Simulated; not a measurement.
# Cu3O7PBa2, r2SCAN: a self-consistent calculation at fixed positions

Program: an electronic-structure code (development build), plane waves with its own PAW datasets. The cell is a known structure type with other elements put in, at an estimated volume. It was generated, and needn't be a real material.

## Input

Lengths are in Å, energies in eV and positions fractional. Keys for the starting density, mixing and convergence are left out.

```yaml
crystal:
  lattice:
    - [3.758423, 0.0, 0.0]
    - [0.0, 3.813091, 0.0]
    - [0.0, 0.0, 11.454892]
  atoms:
    - { symbol: Cu, position: [0.0, 0.0, 0.0] }
    - { symbol: O, position: [0.0, 0.5, 0.0] }
    - { symbol: P, position: [0.5, 0.5, 0.5] }
    - { symbol: O, position: [0.5, 0.0, 0.361] }
    - { symbol: O, position: [0.5, 0.0, 0.639] }
    - { symbol: O, position: [0.0, 0.5, 0.357] }
    - { symbol: O, position: [0.0, 0.5, 0.643] }
    - { symbol: Cu, position: [0.0, 0.0, 0.35] }
    - { symbol: Cu, position: [0.0, 0.0, 0.65] }
    - { symbol: O, position: [0.0, 0.0, 0.166] }
    - { symbol: O, position: [0.0, 0.0, 0.834] }
    - { symbol: Ba, position: [0.5, 0.5, 0.1824] }
    - { symbol: Ba, position: [0.5, 0.5, 0.8176] }
kpoints:
  mp_grid: { grid: [5, 5, 2], shift: [0.5, 0.0, 0.0] }
magnetization:
  spin_polarized: false
scf:
  occupations: { method: cold, width: 0.0791 }
  lower_state_search: "off"
hamiltonian:
  pseudopotentials: { kind: paw }
  xc: r2scan
basis:
  ecutwfc: 500
```

## Result

- Free energy: -36559.0087 eV per cell, -2812.2314 eV per atom (its zero depends on the PAW datasets)
- Energy extrapolated to zero smearing: -36559.0087 eV per cell
- Valence electrons: 124
- k-points at the start of the run: 18
- Spin: not polarised

Electrons near each atom are the smooth valence density's integral over a sphere (radii in Å: Cu 1.40, O 0.95, P 1.39, Ba 1.40). The spheres may overlap, only waves up to 11 Å⁻¹ are summed, and the values aren't ionic charges.

| Atom | Electrons |
|---|---|
| Cu 1 | 19.31 |
| O 2 | 5.67 |
| P 3 | 3.63 |
| O 4 | 5.64 |
| O 5 | 5.64 |
| O 6 | 5.63 |
| O 7 | 5.63 |
| Cu 8 | 19.47 |
| Cu 9 | 19.47 |
| O 10 | 5.70 |
| O 11 | 5.70 |
| Ba 12 | 7.45 |
| Ba 13 | 7.45 |

Long-wave Fourier components of the smooth valence density, as its integral over the cell times exp(-iG·r), in electrons:

| h k l | d, Å | Re | Im |
|---|---|---|---|
| 0 0 1 | 11.455 | -3.30 | 0.00 |
| 0 0 2 | 5.727 | -3.81 | 0.00 |
| 0 0 3 | 3.818 | 46.4 | 0.00 |
| 0 1 0 | 3.813 | 40.1 | 0.00 |
| 1 0 0 | 3.758 | 50.4 | 0.00 |
| 0 1 1 | 3.618 | -4.61 | 0.00 |
| 0 1 -1 | 3.618 | -4.61 | 0.00 |
| 1 0 1 | 3.571 | 5.90 | 0.00 |
| 1 0 -1 | 3.571 | 5.90 | 0.00 |
| 0 1 2 | 3.174 | 0.07 | 0.00 |
| 0 1 -2 | 3.174 | 0.07 | 0.00 |
| 1 0 2 | 3.142 | 8.52 | 0.00 |
| 1 0 -2 | 3.142 | 8.52 | 0.00 |
| 0 0 4 | 2.864 | -24.4 | 0.00 |

This state isn't known to be the ground state.
